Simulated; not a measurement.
# CrO6MgSr2, r2SCAN: a self-consistent calculation at fixed positions

Program: an electronic-structure code (development build), plane waves with its own PAW datasets. The cell is a known structure type with other elements put in, at an estimated volume. It was generated, and needn't be a real material.

## Input

Lengths are in Å, energies in eV and positions fractional. Keys for the starting density, mixing and convergence are left out.

```yaml
crystal:
  lattice:
    - [0.0, 5.568977, 0.0]
    - [5.568977, 0.0, 0.0]
    - [2.784489, 2.784489, -3.960302]
  atoms:
    - { symbol: Cr, position: [0.0, 0.0, 0.0] }
    - { symbol: O, position: [0.2466, 0.2466, 0.0] }
    - { symbol: O, position: [0.2466, 0.7534, 0.0] }
    - { symbol: O, position: [0.7534, 0.7534, 0.0] }
    - { symbol: O, position: [0.7534, 0.2466, 0.0] }
    - { symbol: Mg, position: [0.5, 0.5, 0.0] }
    - { symbol: O, position: [0.2471, 0.2471, 0.5058] }
    - { symbol: O, position: [0.7529, 0.7529, 0.4942] }
    - { symbol: Sr, position: [0.75, 0.25, 0.5] }
    - { symbol: Sr, position: [0.25, 0.75, 0.5] }
kpoints:
  mp_grid: { grid: [4, 4, 5], shift: [0.0, 0.0, 0.0] }
magnetization:
  spin_polarized: false
scf:
  occupations: { method: fermi_dirac }
  lower_state_search: "off"
hamiltonian:
  pseudopotentials: { kind: paw }
  xc: r2scan
basis:
  ecutwfc: 500
```

## Result

- Free energy: -15840.2997 eV per cell, -1584.0300 eV per atom (its zero depends on the PAW datasets)
- Energy extrapolated to zero smearing: -15840.2663 eV per cell
- Valence electrons: 80
- k-points at the start of the run: 27
- Spin: not polarised

Electrons near each atom are the smooth valence density's integral over a sphere (radii in Å: Cr 1.40, O 0.95, Mg 1.40, Sr 1.40). The spheres may overlap, only waves up to 11 Å⁻¹ are summed, and the values aren't ionic charges.

| Atom | Electrons |
|---|---|
| Cr 1 | 14.25 |
| O 2 | 5.66 |
| O 3 | 5.66 |
| O 4 | 5.66 |
| O 5 | 5.66 |
| Mg 6 | 10.15 |
| O 7 | 5.66 |
| O 8 | 5.66 |
| Sr 9 | 8.00 |
| Sr 10 | 8.00 |

Long-wave Fourier components of the smooth valence density, as its integral over the cell times exp(-iG·r), in electrons:

| h k l | d, Å | Re | Im |
|---|---|---|---|
| 0 1 0 | 4.556 | 3.59 | 0.00 |
| 0 1 1 | 4.556 | 3.59 | 0.00 |
| 1 0 0 | 4.556 | 3.59 | 0.00 |
| 1 0 1 | 4.556 | 3.59 | 0.00 |
| 0 0 1 | 3.960 | 16.7 | 0.00 |
| 1 -1 0 | 3.938 | 16.7 | 0.00 |
| 1 1 1 | 3.938 | 16.7 | 0.00 |
| 1 1 2 | 2.792 | 15.4 | 0.00 |
| 1 -1 1 | 2.792 | 15.4 | 0.00 |
| 1 -1 -1 | 2.792 | 15.4 | 0.00 |
| 1 1 0 | 2.792 | 15.4 | 0.00 |
| 0 2 1 | 2.784 | 15.4 | 0.00 |
| 2 0 1 | 2.784 | 15.4 | 0.00 |
| 0 1 2 | 2.386 | 1.17 | 0.00 |

This state isn't known to be the ground state.
